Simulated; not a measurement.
# BiAs3B4La2, r2SCAN: a self-consistent calculation at fixed positions

Program: an electronic-structure code (development build), plane waves with its own PAW datasets. The cell is a crystal's, with a point defect. It was generated, and needn't be a real material.

## Input

Lengths are in Å, energies in eV and positions fractional. Keys for the starting density, mixing and convergence are left out.

```yaml
crystal:
  lattice:
    - [6.320759, 0.045576, 0.095753]
    - [0.045576, 5.840106, 0.065749]
    - [0.064172, 0.044064, 4.261031]
  atoms:
    - { symbol: Bi, position: [0.161292, 0.663761, 0.492135] }
    - { symbol: As, position: [0.33855, 0.170372, 0.49291] }
    - { symbol: As, position: [0.836862, 0.345017, 0.493937] }
    - { symbol: As, position: [0.659258, 0.83651, 0.501521] }
    - { symbol: B, position: [0.366265, 0.863735, 0.50528] }
    - { symbol: B, position: [0.137964, 0.35843, 0.491642] }
    - { symbol: B, position: [0.633118, 0.138299, 0.504104] }
    - { symbol: B, position: [0.857742, 0.642016, 0.50661] }
    - { symbol: La, position: [0.998995, 0.000553, 0.002376] }
    - { symbol: La, position: [0.486377, 0.505797, 0.998571] }
kpoints:
  mp_grid: { grid: [3, 3, 4], shift: [0.0, 0.5, 0.5] }
magnetization:
  spin_polarized: true
scf:
  occupations: { method: fermi_dirac }
hamiltonian:
  pseudopotentials: { kind: paw }
  xc: r2scan
basis:
  ecutwfc: 500
```

## Result

- Free energy: -40145.0635 eV per cell, -4014.5063 eV per atom (its zero depends on the PAW datasets)
- Energy extrapolated to zero smearing: -40145.0063 eV per cell
- Valence electrons: 94
- k-points at the start of the run: 18
- Spin: collinear, with every site's spin moment under 0.01 μB

Electrons near each atom are the smooth valence density's integral over a sphere (radii in Å: Bi 1.40, As 1.40, B 1.15, La 1.40). The spheres may overlap, only waves up to 11 Å⁻¹ are summed, and the values aren't ionic charges.

| Atom | Electrons |
|---|---|
| Bi 1 | 14.37 |
| As 2 | 15.49 |
| As 3 | 15.37 |
| As 4 | 15.50 |
| B 5 | 4.18 |
| B 6 | 4.31 |
| B 7 | 3.82 |
| B 8 | 4.24 |
| La 9 | 8.37 |
| La 10 | 8.38 |

Long-wave Fourier components of the smooth valence density, as its integral over the cell times exp(-iG·r), in electrons:

| h k l | d, Å | Re | Im |
|---|---|---|---|
| 1 0 0 | 6.318 | -0.83 | 0.02 |
| 0 1 0 | 5.839 | -0.49 | -0.42 |
| 1 1 0 | 4.319 | -5.28 | -0.90 |
| 0 0 1 | 4.259 | -42.4 | -1.34 |
| 1 -1 0 | 4.257 | -2.22 | 0.36 |
| 1 0 1 | 3.582 | 0.63 | -2.46 |
| 1 0 -1 | 3.483 | 1.98 | -1.55 |
| 0 1 1 | 3.476 | -0.78 | 1.94 |
| 0 1 -1 | 3.406 | 0.44 | 1.47 |
| 2 0 0 | 3.159 | -9.73 | 2.51 |
| 1 1 1 | 3.089 | 23.7 | 2.12 |
| 1 -1 1 | 3.018 | 18.6 | 1.39 |
| 1 -1 -1 | 3.004 | 19.2 | 0.42 |
| 1 1 -1 | 2.979 | 22.7 | 2.13 |

This state isn't known to be the ground state.
